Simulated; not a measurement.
# BeK4As2, r2SCAN: a self-consistent calculation at fixed positions

Program: an electronic-structure code (development build), plane waves with its own PAW datasets. The cell is a slab in vacuum. It was generated, and needn't be a real material.

## Input

Lengths are in Å, energies in eV and positions fractional. Keys for the starting density, mixing and convergence are left out.

```yaml
crystal:
  lattice:
    - [5.740168, 0.0, 0.0]
    - [2.943411, 8.844885, 0.0]
    - [0.0, 0.0, 20.70850605]
  atoms:
    - { symbol: Be, position: [0.238306, 0.032936, 0.50725852] }
    - { symbol: K, position: [0.759362, 0.985093, 0.58954065] }
    - { symbol: K, position: [0.690022, 0.121123, 0.41045935] }
    - { symbol: As, position: [0.359106, 0.795005, 0.50861333] }
    - { symbol: As, position: [0.12144, 0.296525, 0.47318949] }
    - { symbol: K, position: [0.481446, 0.478467, 0.54433473] }
    - { symbol: K, position: [0.961499, 0.666908, 0.45128381] }
kpoints:
  mp_grid: { grid: [4, 2, 1], shift: [0.5, 0.0, 0.0] }
magnetization:
  spin_polarized: false
scf:
  occupations: { method: fermi_dirac }
  lower_state_search: "off"
hamiltonian:
  pseudopotentials: { kind: paw }
  xc: r2scan
efield:
  axis: 3
  dipole_correction: true
basis:
  ecutwfc: 500
```

## Result

- Free energy: -15993.9404 eV per cell, -2284.8486 eV per atom (its zero depends on the PAW datasets)
- Energy extrapolated to zero smearing: -15993.9380 eV per cell
- Valence electrons: 68
- k-points at the start of the run: 4
- Spin: not polarised

Electrons near each atom are the smooth valence density's integral over a sphere (radii in Å: Be 1.31, K 1.40, As 1.40). The spheres may overlap, only waves up to 11 Å⁻¹ are summed, and the values aren't ionic charges.

| Atom | Electrons |
|---|---|
| Be 1 | 1.66 |
| K 2 | 7.80 |
| K 3 | 7.80 |
| As 4 | 14.09 |
| As 5 | 13.88 |
| K 6 | 7.85 |
| K 7 | 7.84 |

Long-wave Fourier components of the smooth valence density, as its integral over the cell times exp(-iG·r), in electrons:

| h k l | d, Å | Re | Im |
|---|---|---|---|
| 0 0 1 | 20.709 | -63.6 | -1.86 |
| 0 0 2 | 10.354 | 51.7 | 3.48 |
| 0 1 0 | 8.845 | 3.30 | 0.72 |
| 0 1 1 | 8.134 | -5.81 | -0.18 |
| 0 1 -1 | 8.134 | 2.36 | -2.52 |
| 0 0 3 | 6.903 | -36.1 | -4.68 |
| 0 1 2 | 6.725 | 4.78 | 1.00 |
| 0 1 -2 | 6.725 | -9.27 | 4.89 |
| 1 1 0 | 5.473 | 0.12 | 1.37 |
| 1 0 0 | 5.447 | -1.06 | -6.63 |
| 0 1 3 | 5.442 | -1.52 | -2.70 |
| 0 1 -3 | 5.442 | 14.9 | -6.93 |
| 1 1 1 | 5.291 | 0.45 | 4.95 |
| 1 1 -1 | 5.291 | -0.21 | -3.30 |

This state isn't known to be the ground state.
